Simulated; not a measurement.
# ScHg2O8K3, a composed functional: a self-consistent calculation at fixed positions

Program: an electronic-structure code (development build), plane waves with its own PAW datasets. The cell is a known structure type with other elements put in, at an estimated volume, with no exact symmetry. It was generated, and needn't be a real material.

## Input

Lengths are in Å, energies in eV and positions fractional. Keys for the starting density, mixing and convergence are left out.

```yaml
crystal:
  lattice:
    - [6.06382155, 0.10634999, 0.21455533]
    - [-2.93980893, 4.97741222, -0.04357464]
    - [0.27823906, 0.09539102, 7.9133442]
  atoms:
    - { symbol: Sc, position: [0.006572, 0.001754, 0.506327] }
    - { symbol: Hg, position: [0.670424, 0.336442, 0.754673] }
    - { symbol: Hg, position: [0.332737, 0.671366, 0.25845] }
    - { symbol: O, position: [0.658177, 0.325566, 0.974269] }
    - { symbol: O, position: [0.336059, 0.662795, 0.034889] }
    - { symbol: O, position: [0.354307, 0.175615, 0.664369] }
    - { symbol: O, position: [0.83184, 0.178355, 0.658897] }
    - { symbol: O, position: [0.8271, 0.652601, 0.655471] }
    - { symbol: O, position: [0.171251, 0.333335, 0.336771] }
    - { symbol: O, position: [0.167389, 0.813684, 0.324599] }
    - { symbol: O, position: [0.655806, 0.827552, 0.332214] }
    - { symbol: K, position: [0.664703, 0.328649, 0.307781] }
    - { symbol: K, position: [0.327842, 0.668923, 0.688331] }
    - { symbol: K, position: [0.012632, 0.010336, 0.005469] }
kpoints:
  mp_grid: { grid: [4, 4, 3], shift: [0.5, 0.0, 0.5] }
magnetization:
  spin_polarized: false
scf:
  occupations: { method: fermi_dirac }
  lower_state_search: "off"
hamiltonian:
  pseudopotentials: { kind: paw }
  xc: { exchange: pbe, correlation: lyp }
total_charge: -2
basis:
  ecutwfc: 420
```

## Result

- Free energy: -38863.7999 eV per cell, -2775.9857 eV per atom (its zero depends on the PAW datasets)
- Energy extrapolated to zero smearing: -38863.5939 eV per cell
- Valence electrons: 128
- k-points at the start of the run: 24
- Spin: not polarised

Electrons near each atom are the smooth valence density's integral over a sphere (radii in Å: Sc 1.40, Hg 1.40, O 0.95, K 1.40). The spheres may overlap, only waves up to 11 Å⁻¹ are summed, and the values aren't ionic charges.

| Atom | Electrons |
|---|---|
| Sc 1 | 9.80 |
| Hg 2 | 20.73 |
| Hg 3 | 20.96 |
| O 4 | 5.79 |
| O 5 | 5.75 |
| O 6 | 5.74 |
| O 7 | 5.85 |
| O 8 | 5.86 |
| O 9 | 5.82 |
| O 10 | 6.02 |
| O 11 | 5.74 |
| K 12 | 7.88 |
| K 13 | 7.88 |
| K 14 | 7.81 |

Long-wave Fourier components of the smooth valence density, as its integral over the cell times exp(-iG·r), in electrons:

| h k l | d, Å | Re | Im |
|---|---|---|---|
| 0 0 1 | 7.897 | -14.7 | -0.76 |
| 1 0 0 | 5.265 | -9.18 | -0.75 |
| 1 -1 0 | 5.106 | -10.1 | -0.79 |
| 0 1 0 | 5.027 | -9.13 | -0.69 |
| 1 0 1 | 4.535 | -33.9 | 0.69 |
| 1 -1 1 | 4.384 | 20.5 | -0.84 |
| 0 1 1 | 4.285 | 21.0 | -2.01 |
| 1 0 -1 | 4.240 | 19.5 | 0.10 |
| 1 -1 -1 | 4.198 | -32.4 | -1.17 |
| 0 1 -1 | 4.198 | -32.5 | -0.63 |
| 0 0 2 | 3.949 | -29.7 | -0.29 |
| 1 0 2 | 3.275 | 21.5 | -1.87 |
| 1 -1 2 | 3.198 | 24.2 | -0.83 |
| 0 1 2 | 3.140 | 22.9 | -2.70 |

This state isn't known to be the ground state.
